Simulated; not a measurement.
# Ag8Ta4Se16K4, r2SCAN: a self-consistent calculation at fixed positions

Program: an electronic-structure code (development build), plane waves with its own PAW datasets. The cell is strained, with displaced atoms. It was generated, and needn't be a real material.

## Input

Lengths are in Å, energies in eV and positions fractional. Keys for the starting density, mixing and convergence are left out.

```yaml
crystal:
  lattice:
    - [-7.616903, -0.051807, -0.050744]
    - [0.07446, -0.030922, 11.1205]
    - [0.081643, 9.382282, 2.754487]
  atoms:
    - { symbol: Ag, position: [0.763674, 0.407637, 0.215113] }
    - { symbol: Ag, position: [0.751677, 0.904518, 0.215945] }
    - { symbol: Ag, position: [0.248164, 0.01063, 0.778583] }
    - { symbol: Ag, position: [0.245164, 0.511763, 0.780845] }
    - { symbol: Ta, position: [0.766129, 0.142056, 0.219751] }
    - { symbol: Ta, position: [0.751811, 0.648634, 0.221579] }
    - { symbol: Ta, position: [0.249565, 0.256035, 0.775213] }
    - { symbol: Ta, position: [0.252495, 0.758406, 0.779583] }
    - { symbol: Se, position: [0.741885, 0.206739, 0.42581] }
    - { symbol: Se, position: [0.753132, 0.718771, 0.424498] }
    - { symbol: Se, position: [0.247323, 0.428887, 0.582439] }
    - { symbol: Se, position: [0.242256, 0.93286, 0.571081] }
    - { symbol: K, position: [0.753517, 0.411276, 0.636923] }
    - { symbol: K, position: [0.756388, 0.913898, 0.638116] }
    - { symbol: K, position: [0.25657, 0.23522, 0.359941] }
    - { symbol: K, position: [0.254463, 0.736869, 0.360592] }
    - { symbol: Se, position: [0.756739, 0.323575, 0.011083] }
    - { symbol: Se, position: [0.753508, 0.82099, 0.005326] }
    - { symbol: Se, position: [0.253599, 0.332957, 0.98898] }
    - { symbol: Se, position: [0.24855, 0.813243, 0.997224] }
    - { symbol: Ag, position: [0.002661, 0.199044, 0.99068] }
    - { symbol: Ag, position: [0.009595, 0.697183, 0.993029] }
    - { symbol: Ag, position: [0.493618, 0.194994, 0.991866] }
    - { symbol: Ag, position: [0.5017, 0.696358, 0.005394] }
    - { symbol: Se, position: [0.006257, 0.019045, 0.220175] }
    - { symbol: Se, position: [0.013343, 0.523561, 0.218492] }
    - { symbol: Se, position: [0.997466, 0.140672, 0.782691] }
    - { symbol: Se, position: [0.994363, 0.638895, 0.775572] }
    - { symbol: Se, position: [0.49519, 0.02656, 0.211867] }
    - { symbol: Se, position: [0.500344, 0.518351, 0.226146] }
    - { symbol: Se, position: [0.502453, 0.129841, 0.777758] }
    - { symbol: Se, position: [0.504094, 0.635722, 0.775292] }
kpoints:
  mp_grid: { grid: [3, 2, 2], shift: [0.0, 0.0, 0.5] }
magnetization:
  spin_polarized: false
scf:
  occupations: { method: fermi_dirac, width: 0.0142 }
  lower_state_search: "off"
hamiltonian:
  pseudopotentials: { kind: paw }
  xc: r2scan
basis:
  ecutwfc: 500
```

## Result

- Free energy: -194444.6372 eV per cell, -6076.3949 eV per atom (its zero depends on the PAW datasets)
- Energy extrapolated to zero smearing: -194444.6372 eV per cell
- Valence electrons: 496
- k-points at the start of the run: 6
- Spin: not polarised

Electrons near each atom are the smooth valence density's integral over a sphere (radii in Å: Ag 1.40, Ta 1.40, Se 1.40, K 1.40). The spheres may overlap, only waves up to 11 Å⁻¹ are summed, and the values aren't ionic charges.

| Atom | Electrons |
|---|---|
| Ag 1 | 18.59 |
| Ag 2 | 18.62 |
| Ag 3 | 18.56 |
| Ag 4 | 18.63 |
| Ta 5 | 11.64 |
| Ta 6 | 11.59 |
| Ta 7 | 11.75 |
| Ta 8 | 11.64 |
| Se 9 | 15.24 |
| Se 10 | 15.28 |
| Se 11 | 15.38 |
| Se 12 | 15.25 |
| K 13 | 7.80 |
| K 14 | 7.80 |
| K 15 | 7.80 |
| K 16 | 7.80 |
| Se 17 | 15.45 |
| Se 18 | 15.48 |
| Se 19 | 15.46 |
| Se 20 | 15.67 |
| Ag 21 | 18.62 |
| Ag 22 | 18.68 |
| Ag 23 | 18.54 |
| Ag 24 | 18.59 |
| Se 25 | 15.46 |
| Se 26 | 15.38 |
| Se 27 | 15.55 |
| Se 28 | 15.43 |
| Se 29 | 15.35 |
| Se 30 | 15.36 |
| Se 31 | 15.42 |
| Se 32 | 15.35 |

Long-wave Fourier components of the smooth valence density, as its integral over the cell times exp(-iG·r), in electrons:

| h k l | d, Å | Re | Im |
|---|---|---|---|
| 0 1 0 | 10.679 | 0.10 | 1.37 |
| 0 0 1 | 9.389 | 103 | 2.59 |
| 0 1 1 | 8.290 | 0.54 | 0.07 |
| 1 0 0 | 7.616 | 4.69 | -2.91 |
| 0 1 -1 | 6.241 | -4.36 | 0.68 |
| 1 -1 0 | 6.227 | -0.38 | 1.77 |
| 1 1 0 | 6.174 | -1.83 | 2.55 |
| 1 0 -1 | 5.954 | -110 | -1.61 |
| 1 0 1 | 5.876 | 112 | -0.69 |
| 1 -1 -1 | 5.662 | -3.11 | 2.48 |
| 1 1 1 | 5.556 | -1.59 | -2.15 |
| 0 2 0 | 5.339 | -34.3 | -40.3 |
| 0 2 1 | 5.323 | -34.4 | -43.0 |
| 1 1 -1 | 4.836 | -0.06 | 1.53 |

This state isn't known to be the ground state.
